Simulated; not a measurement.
# Cl8Nb4S8Se, a composed functional: a self-consistent calculation at fixed positions

Program: an electronic-structure code (development build), plane waves with its own PAW datasets. The cell is a crystal's, with a point defect. It was generated, and needn't be a real material.

## Input

Lengths are in Å, energies in eV and positions fractional. Keys for the starting density, mixing and convergence are left out.

```yaml
crystal:
  lattice:
    - [3.962286, -0.176088, 6.422058]
    - [3.334655, -5.549273, 0.079945]
    - [5.679505, 5.520355, -6.583018]
  atoms:
    - { symbol: Cl, position: [0.121809, 0.89962, 0.336112] }
    - { symbol: Cl, position: [0.585019, 0.423119, 0.826297] }
    - { symbol: Cl, position: [0.129646, 0.435907, 0.887125] }
    - { symbol: Cl, position: [0.603238, 0.982165, 0.374823] }
    - { symbol: Cl, position: [0.399382, 0.585161, 0.163231] }
    - { symbol: Cl, position: [0.904063, 0.07426, 0.656943] }
    - { symbol: Cl, position: [0.386386, 0.065701, 0.629274] }
    - { symbol: Cl, position: [0.867482, 0.531204, 0.118127] }
    - { symbol: Nb, position: [0.067114, 0.837481, 0.072428] }
    - { symbol: Nb, position: [0.560717, 0.306122, 0.564082] }
    - { symbol: Nb, position: [0.422602, 0.706534, 0.428891] }
    - { symbol: Nb, position: [0.927618, 0.183621, 0.92959] }
    - { symbol: S, position: [0.266981, 0.573871, 0.594491] }
    - { symbol: S, position: [0.779256, 0.057929, 0.081914] }
    - { symbol: S, position: [0.233565, 0.919305, 0.917319] }
    - { symbol: S, position: [0.745013, 0.406141, 0.411934] }
    - { symbol: S, position: [0.252036, 0.388827, 0.406681] }
    - { symbol: S, position: [0.751134, 0.902862, 0.903208] }
    - { symbol: S, position: [0.236497, 0.085992, 0.108373] }
    - { symbol: S, position: [0.757307, 0.596507, 0.601146] }
    - { symbol: Se, position: [0.557247, 0.890812, 0.101492] }
kpoints:
  mp_grid: { grid: [3, 3, 2], shift: [0.5, 0.0, 0.5] }
magnetization:
  spin_polarized: false
scf:
  occupations: { method: fermi_dirac }
  lower_state_search: "off"
hamiltonian:
  pseudopotentials: { kind: paw }
  xc:
    exchange: { pbe: { weight: 1.0, kappa: 0.585, mu: 0.2313 } }
    correlation: pbe
basis:
  ecutwfc: 420
```

## Result

- Free energy: -39550.9990 eV per cell, -1883.3809 eV per atom (its zero depends on the PAW datasets)
- Energy extrapolated to zero smearing: -39550.9184 eV per cell
- Valence electrons: 172
- k-points at the start of the run: 9
- Spin: not polarised

Electrons near each atom are the smooth valence density's integral over a sphere (radii in Å: Cl 1.28, Nb 1.40, S 1.32, Se 1.40). The spheres may overlap, only waves up to 11 Å⁻¹ are summed, and the values aren't ionic charges.

| Atom | Electrons |
|---|---|
| Cl 1 | 6.33 |
| Cl 2 | 6.20 |
| Cl 3 | 6.15 |
| Cl 4 | 6.21 |
| Cl 5 | 6.22 |
| Cl 6 | 6.19 |
| Cl 7 | 6.18 |
| Cl 8 | 6.16 |
| Nb 9 | 11.72 |
| Nb 10 | 11.35 |
| Nb 11 | 11.23 |
| Nb 12 | 11.38 |
| S 13 | 5.41 |
| S 14 | 5.99 |
| S 15 | 5.54 |
| S 16 | 5.33 |
| S 17 | 5.42 |
| S 18 | 5.66 |
| S 19 | 5.73 |
| S 20 | 5.32 |
| Se 21 | 15.06 |

Long-wave Fourier components of the smooth valence density, as its integral over the cell times exp(-iG·r), in electrons:

| h k l | d, Å | Re | Im |
|---|---|---|---|
| 0 0 1 | 9.863 | 12.2 | -9.51 |
| 1 0 0 | 7.012 | -14.2 | 2.88 |
| 1 0 -1 | 6.444 | 36.9 | -2.27 |
| 0 1 0 | 6.136 | 14.9 | 6.83 |
| 0 1 -1 | 5.493 | -1.22 | 16.4 |
| 1 1 0 | 5.381 | 19.3 | -4.85 |
| 1 1 -1 | 5.377 | -2.67 | -12.4 |
| 1 0 1 | 5.189 | 20.8 | 12.3 |
| 0 1 1 | 4.966 | 46.4 | 0.30 |
| 0 0 2 | 4.931 | 33.6 | -13.6 |
| 1 0 -2 | 4.546 | -7.16 | -7.92 |
| 1 1 1 | 4.262 | -12.6 | 0.24 |
| 1 1 -2 | 4.257 | -1.63 | -11.4 |
| 1 -1 0 | 4.108 | -5.96 | 10.3 |

This state isn't known to be the ground state.
